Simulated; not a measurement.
# Pt7Si4Sm3, PBE: a self-consistent calculation at fixed positions

Program: an electronic-structure code (development build), plane waves with its own PAW datasets. The cell is a known structure type with other elements put in, at an estimated volume. It was generated, and needn't be a real material.

## Input

Lengths are in Å, energies in eV and positions fractional. Keys for the starting density, mixing and convergence are left out.

```yaml
crystal:
  lattice:
    - [0.0, 4.07884, 0.0]
    - [7.828679, -2.03942, 0.0]
    - [-1.659632, 2.03942, -7.683728]
  atoms:
    - { symbol: Pt, position: [0.01438, 0.70719, 0.67843] }
    - { symbol: Pt, position: [0.98562, 0.29281, 0.32157] }
    - { symbol: Si, position: [0.17082, 0.31664, 0.975] }
    - { symbol: Si, position: [0.82918, 0.68336, 0.025] }
    - { symbol: Pt, position: [0.37646, 0.59916, 0.84624] }
    - { symbol: Pt, position: [0.62354, 0.40084, 0.15376] }
    - { symbol: Sm, position: [0.17458, 0.66246, 0.3133] }
    - { symbol: Sm, position: [0.82542, 0.33754, 0.6867] }
    - { symbol: Pt, position: [0.5, 0.5, 0.5] }
    - { symbol: Sm, position: [0.5, 0.0, 0.0] }
    - { symbol: Si, position: [0.36204, 0.13328, 0.4092] }
    - { symbol: Si, position: [0.63796, 0.86672, 0.5908] }
    - { symbol: Pt, position: [0.16957, 0.06637, 0.72723] }
    - { symbol: Pt, position: [0.83043, 0.93363, 0.27277] }
kpoints:
  mp_grid: { grid: [5, 3, 3], shift: [0.5, 0.0, 0.5] }
magnetization:
  spin_polarized: false
scf:
  occupations: { method: fermi_dirac, width: 0.0327 }
  lower_state_search: "off"
hamiltonian:
  pseudopotentials: { kind: paw }
  xc: pbe
basis:
  ecutwfc: 420
```

## Result

- Free energy: -114936.2484 eV per cell, -8209.7320 eV per atom (its zero depends on the PAW datasets)
- Energy extrapolated to zero smearing: -114936.0948 eV per cell
- Valence electrons: 190
- k-points at the start of the run: 23
- Spin: not polarised

Electrons near each atom are the smooth valence density's integral over a sphere (radii in Å: Pt 1.40, Si 1.40, Sm 1.40). The spheres may overlap, only waves up to 11 Å⁻¹ are summed, and the values aren't ionic charges.

| Atom | Electrons |
|---|---|
| Pt 1 | 17.23 |
| Pt 2 | 17.23 |
| Si 3 | 3.57 |
| Si 4 | 3.57 |
| Pt 5 | 17.26 |
| Pt 6 | 17.26 |
| Sm 7 | 13.88 |
| Sm 8 | 13.88 |
| Pt 9 | 17.18 |
| Sm 10 | 13.71 |
| Si 11 | 3.40 |
| Si 12 | 3.40 |
| Pt 13 | 17.12 |
| Pt 14 | 17.12 |

Long-wave Fourier components of the smooth valence density, as its integral over the cell times exp(-iG·r), in electrons:

| h k l | d, Å | Re | Im |
|---|---|---|---|
| 0 0 1 | 7.684 | -12.7 | 0.00 |
| 0 1 0 | 7.652 | -20.9 | 0.00 |
| 0 1 -1 | 6.105 | 24.2 | 0.00 |
| 0 1 1 | 4.927 | 3.41 | 0.00 |
| 1 0 0 | 3.869 | 5.55 | 0.00 |
| 1 -1 1 | 3.869 | 5.55 | 0.00 |
| 0 0 2 | 3.842 | -36.9 | 0.00 |
| 0 2 0 | 3.826 | 14.7 | 0.00 |
| 1 0 1 | 3.769 | 0.06 | 0.00 |
| 1 -1 0 | 3.769 | 0.06 | 0.00 |
| 0 1 -2 | 3.767 | 0.78 | 0.00 |
| 0 2 -1 | 3.756 | -20.3 | 0.00 |
| 1 0 -1 | 3.209 | -38.7 | 0.00 |
| 1 -1 2 | 3.209 | -38.7 | 0.00 |

This state isn't known to be the ground state.
